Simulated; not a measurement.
# F6In2, a composed functional: a self-consistent calculation at fixed positions

Program: an electronic-structure code (development build), plane waves with its own PAW datasets. The cell is strained, with displaced atoms. It was generated, and needn't be a real material.

## Input

Lengths are in Å, energies in eV and positions fractional. Keys for the starting density, mixing and convergence are left out.

```yaml
crystal:
  lattice:
    - [1.458578, -4.591298, -0.012561]
    - [0.022975, 2.526284, -4.114032]
    - [6.476824, 4.612801, -0.018508]
  atoms:
    - { symbol: F, position: [0.866451, 0.739894, 0.76432] }
    - { symbol: F, position: [0.244723, 0.313871, 0.743977] }
    - { symbol: F, position: [0.66043, 0.15191, 0.779629] }
    - { symbol: F, position: [0.17924, 0.26262, 0.261178] }
    - { symbol: F, position: [0.753078, 0.669334, 0.223135] }
    - { symbol: F, position: [0.257063, 0.789311, 0.235321] }
    - { symbol: In, position: [0.015853, 0.999876, 0.989441] }
    - { symbol: In, position: [0.505912, 0.527226, 0.514115] }
kpoints:
  mp_grid: { grid: [5, 5, 3], shift: [0.0, 0.0, 0.0] }
magnetization:
  spin_polarized: false
scf:
  occupations: { method: fermi_dirac, width: 0.0238 }
  lower_state_search: "off"
hamiltonian:
  pseudopotentials: { kind: paw }
  xc: { exchange: r2scan, correlation: pbesol }
basis:
  ecutwfc: 500
```

## Result

- Free energy: -16105.9564 eV per cell, -2013.2446 eV per atom (its zero depends on the PAW datasets)
- Energy extrapolated to zero smearing: -16105.9554 eV per cell
- Valence electrons: 68
- k-points at the start of the run: 38
- Spin: not polarised

Electrons near each atom are the smooth valence density's integral over a sphere (radii in Å: F 0.96, In 1.40). The spheres may overlap, only waves up to 11 Å⁻¹ are summed, and the values aren't ionic charges.

| Atom | Electrons |
|---|---|
| F 1 | 6.69 |
| F 2 | 6.70 |
| F 3 | 6.68 |
| F 4 | 6.63 |
| F 5 | 6.64 |
| F 6 | 6.67 |
| In 7 | 10.95 |
| In 8 | 10.78 |

Long-wave Fourier components of the smooth valence density, as its integral over the cell times exp(-iG·r), in electrons:

| h k l | d, Å | Re | Im |
|---|---|---|---|
| 0 0 1 | 7.430 | 3.01 | 1.67 |
| 0 1 0 | 4.118 | -1.05 | 2.21 |
| 1 0 0 | 4.113 | 3.54 | -2.48 |
| 1 -1 -1 | 4.104 | -1.19 | -4.01 |
| 0 1 1 | 3.934 | 27.4 | 2.76 |
| 1 0 -1 | 3.920 | 26.2 | 2.94 |
| 1 -1 0 | 3.896 | 25.9 | -2.40 |
| 0 0 2 | 3.715 | -19.0 | 0.20 |
| 1 -1 -2 | 3.350 | 8.23 | 4.68 |
| 1 0 1 | 3.346 | 6.85 | -0.17 |
| 0 1 -1 | 3.341 | 7.27 | -1.97 |
| 0 1 2 | 3.064 | 5.26 | 4.95 |
| 1 0 -2 | 3.053 | -2.07 | -0.46 |
| 1 -1 1 | 3.035 | -0.77 | -2.40 |

This state isn't known to be the ground state.
